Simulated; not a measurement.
# Hg4Pt2Pd, a composed functional: a self-consistent calculation at fixed positions

Program: an electronic-structure code (development build), plane waves with its own PAW datasets. The cell is a crystal's, with a point defect. It was generated, and needn't be a real material.

## Input

Lengths are in Å, energies in eV and positions fractional. Keys for the starting density, mixing and convergence are left out.

```yaml
crystal:
  lattice:
    - [4.825024, 0.023163, 0.030203]
    - [0.023163, 4.948766, -0.007905]
    - [0.037543, -0.009826, 5.854765]
  atoms:
    - { symbol: Hg, position: [0.012491, 0.504852, 0.22198] }
    - { symbol: Hg, position: [0.991013, 0.510582, 0.741473] }
    - { symbol: Hg, position: [0.53297, 0.011978, 0.247272] }
    - { symbol: Hg, position: [0.509314, 0.998401, 0.758132] }
    - { symbol: Pt, position: [0.970106, 0.987013, 0.978008] }
    - { symbol: Pt, position: [0.020361, 0.014798, 0.461837] }
    - { symbol: Pd, position: [0.575479, 0.540241, 0.896887] }
kpoints:
  mp_grid: { grid: [4, 4, 3], shift: [0.0, 0.5, 0.0] }
magnetization:
  spin_polarized: false
scf:
  occupations: { method: fermi_dirac }
  lower_state_search: "off"
hamiltonian:
  pseudopotentials: { kind: paw }
  xc:
    exchange: { pbe: { weight: 1.0, kappa: 0.762, mu: 0.1589 } }
    correlation: pbesol
basis:
  ecutwfc: 420
```

## Result

- Free energy: -86726.4662 eV per cell, -12389.4952 eV per atom (its zero depends on the PAW datasets)
- Energy extrapolated to zero smearing: -86726.4303 eV per cell
- Valence electrons: 134
- k-points at the start of the run: 24
- Spin: not polarised

Electrons near each atom are the smooth valence density's integral over a sphere (radii in Å: Hg 1.40, Pt 1.40, Pd 1.40). The spheres may overlap, only waves up to 11 Å⁻¹ are summed, and the values aren't ionic charges.

| Atom | Electrons |
|---|---|
| Hg 1 | 18.62 |
| Hg 2 | 18.96 |
| Hg 3 | 18.69 |
| Hg 4 | 18.82 |
| Pt 5 | 17.03 |
| Pt 6 | 16.90 |
| Pd 7 | 17.71 |

Long-wave Fourier components of the smooth valence density, as its integral over the cell times exp(-iG·r), in electrons:

| h k l | d, Å | Re | Im |
|---|---|---|---|
| 0 0 1 | 5.854 | 16.3 | 8.29 |
| 0 1 0 | 4.949 | 14.8 | 4.16 |
| 1 0 0 | 4.825 | 15.8 | 11.7 |
| 0 1 -1 | 3.786 | -6.71 | 14.4 |
| 0 1 1 | 3.773 | -15.2 | -4.44 |
| 1 0 1 | 3.747 | -12.9 | 0.17 |
| 1 0 -1 | 3.700 | -4.35 | 17.3 |
| 1 1 0 | 3.471 | -21.6 | -1.85 |
| 1 -1 0 | 3.438 | -18.2 | -0.24 |
| 1 1 1 | 2.995 | 12.5 | 2.77 |
| 1 -1 1 | 2.980 | 11.0 | 5.33 |
| 1 1 -1 | 2.977 | -3.18 | -4.17 |
| 1 -1 -1 | 2.950 | 2.60 | -5.86 |
| 0 0 2 | 2.927 | -25.2 | 14.2 |

This state isn't known to be the ground state.
